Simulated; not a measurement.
# NHo, r2SCAN with spin-orbit coupling: a self-consistent calculation at fixed positions

Program: an electronic-structure code (development build), plane waves with its own PAW datasets. The cell is a known structure type with other elements put in, at an estimated volume. It was generated, and needn't be a real material.

## Input

Lengths are in Å, energies in eV and positions fractional. Keys for the starting density, mixing and convergence are left out.

```yaml
crystal:
  lattice:
    - [0.0, 2.449159, 2.449159]
    - [2.449159, 0.0, 2.449159]
    - [2.449159, 2.449159, 0.0]
  atoms:
    - { symbol: "N", position: [0.5, 0.5, 0.5] }
    - { symbol: Ho, position: [0.0, 0.0, 0.0], spin: 4, spin_axis: [0.0, 0.70711, 0.70711] }
kpoints:
  mp_grid: { grid: [6, 6, 6], shift: [0.0, 0.0, 0.0] }
magnetization:
  noncollinear: true
  spin_orbit: true
scf:
  occupations: { method: fermi_dirac, width: 0.0409 }
hamiltonian:
  pseudopotentials: { kind: paw_fr }
  xc: r2scan
basis:
  ecutwfc: 500
```

## Result

- Free energy: -11699.4218 eV per cell, -5849.7109 eV per atom (its zero depends on the PAW datasets)
- Energy extrapolated to zero smearing: -11699.4213 eV per cell
- Valence electrons: 26
- k-points at the start of the run: 46
- Spin: spinor wavefunctions
- Total spin moment of the cell: about (0.0, 2.8, 2.8) μB

Electrons near each atom are the smooth valence density's integral over a sphere (radii in Å: N 1.02, Ho 1.40). The spheres may overlap, only waves up to 11 Å⁻¹ are summed, and the values aren't ionic charges. The spin moments are the program's own, under a smooth weight round each atom that overlaps its neighbours', so an atom can show some of a neighbour's spin and they needn't add up to the total.

| Atom | Electrons | Spin moment (x, y, z), μB |
|---|---|---|
| N 1 | 4.86 | 0.00, 0.04, 0.04 |
| Ho 2 | 18.89 | 0.00, 2.71, 2.71 |

Long-wave Fourier components of the smooth valence density, as its integral over the cell times exp(-iG·r), in electrons:

| h k l | d, Å | Re | Im |
|---|---|---|---|
| 0 0 1 | 2.828 | 9.52 | 0.00 |
| 0 1 0 | 2.828 | 9.52 | 0.00 |
| 1 0 0 | 2.828 | 9.52 | 0.00 |
| 1 1 1 | 2.828 | 9.52 | 0.00 |
| 0 1 1 | 2.449 | 14.3 | 0.00 |
| 1 0 1 | 2.449 | 14.4 | 0.00 |
| 1 1 0 | 2.449 | 14.4 | 0.00 |
| 0 1 -1 | 1.732 | 9.06 | 0.00 |
| 1 0 -1 | 1.732 | 9.04 | 0.00 |
| 1 1 2 | 1.732 | 9.04 | 0.00 |
| 1 2 1 | 1.732 | 9.04 | 0.00 |
| 1 -1 0 | 1.732 | 9.04 | 0.00 |
| 2 1 1 | 1.732 | 9.04 | 0.00 |
| 0 1 2 | 1.477 | 4.82 | 0.00 |

A later search on this cell and these settings reached a state 55 meV per atom lower, so the state above isn't the ground state. An open f shell has many self-consistent states, and a run often ends in a higher one.
